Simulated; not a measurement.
# CoS4Mo2ScB2Br3, a composed functional: a self-consistent calculation at fixed positions

Program: an electronic-structure code (development build), plane waves with its own PAW datasets. The cell is a stack of two films. It was generated, and needn't be a real material.

## Input

Lengths are in Å, energies in eV and positions fractional. Keys for the starting density, mixing and convergence are left out.

```yaml
crystal:
  lattice:
    - [6.024428, -0.086564, 0.045306]
    - [-2.984849, 5.702878, -0.035877]
    - [0.056458, -0.018669, 7.487814]
  atoms:
    - { symbol: Co, position: [0.308717, 0.834747, 0.344958], spin: 3.0 }
    - { symbol: S, position: [0.398803, 0.623206, 0.088495] }
    - { symbol: S, position: [0.313225, 0.201755, 0.199223] }
    - { symbol: S, position: [0.693383, 0.959184, 0.428185] }
    - { symbol: S, position: [0.879499, 0.642936, 0.317206] }
    - { symbol: Mo, position: [0.654149, 0.412736, 0.051676], spin: 2.0 }
    - { symbol: Mo, position: [0.968588, 0.326849, 0.27586], spin: 2.0 }
    - { symbol: Sc, position: [0.612196, 0.653141, 0.809696] }
    - { symbol: B, position: [0.887864, 0.281513, 0.825514] }
    - { symbol: B, position: [0.249689, 0.943929, 0.793078] }
    - { symbol: Br, position: [0.100236, 0.636209, 0.606065] }
    - { symbol: Br, position: [0.089569, 0.154956, 0.578034] }
    - { symbol: Br, position: [0.553145, 0.105187, 0.566772] }
kpoints:
  mp_grid: { grid: [4, 3, 3], shift: [0.5, 0.0, 0.0] }
magnetization:
  spin_polarized: true
scf:
  occupations: { method: gaussian, width: 0.1052 }
hamiltonian:
  pseudopotentials: { kind: paw }
  xc: { exchange: rpbe, correlation: vwn5 }
basis:
  ecutwfc: 420
```

## Result

- Free energy: -29828.4069 eV per cell, -2294.4928 eV per atom (its zero depends on the PAW datasets)
- Energy extrapolated to zero smearing: -29828.3820 eV per cell
- Valence electrons: 107
- k-points at the start of the run: 18
- Spin: collinear
- Total spin moment of the cell: about 2.5 μB

Electrons near each atom are the smooth valence density's integral over a sphere (radii in Å: Co 1.39, S 1.32, Mo 1.40, Sc 1.40, B 1.15, Br 1.40). The spheres may overlap, only waves up to 11 Å⁻¹ are summed, and the values aren't ionic charges. The spin moments are the program's own, from other spheres that don't overlap.

| Atom | Electrons | Spin moment, μB |
|---|---|---|
| Co 1 | 17.02 | 0.80 |
| S 2 | 5.43 | 0.02 |
| S 3 | 5.59 | 0.01 |
| S 4 | 6.24 | 0.00 |
| S 5 | 5.59 | 0.00 |
| Mo 6 | 12.92 | -0.10 |
| Mo 7 | 12.61 | 1.11 |
| Sc 8 | 9.63 | 0.07 |
| B 9 | 2.19 | -0.04 |
| B 10 | 2.28 | 0.04 |
| Br 11 | 6.33 | 0.01 |
| Br 12 | 6.27 | -0.01 |
| Br 13 | 6.91 | 0.01 |

Long-wave Fourier components of the smooth valence density, as its integral over the cell times exp(-iG·r), in electrons:

| h k l | d, Å | Re | Im |
|---|---|---|---|
| 0 0 1 | 7.487 | -9.73 | -21.7 |
| 0 1 0 | 5.659 | -7.56 | 2.89 |
| 1 -1 0 | 5.339 | -16.6 | -2.84 |
| 1 0 0 | 5.297 | -5.78 | -1.54 |
| 0 1 -1 | 4.525 | -17.8 | -7.38 |
| 0 1 1 | 4.505 | -24.7 | -6.35 |
| 1 -1 1 | 4.379 | 16.6 | 9.51 |
| 1 0 1 | 4.347 | -20.5 | 7.97 |
| 1 -1 -1 | 4.315 | 17.5 | -25.0 |
| 1 0 -1 | 4.302 | -2.42 | 17.0 |
| 0 0 2 | 3.744 | -9.91 | 8.03 |
| 1 -2 0 | 3.211 | -9.01 | 8.13 |
| 1 1 0 | 3.184 | 7.46 | -25.7 |
| 0 1 -2 | 3.129 | 17.6 | -11.7 |

This state isn't known to be the ground state.
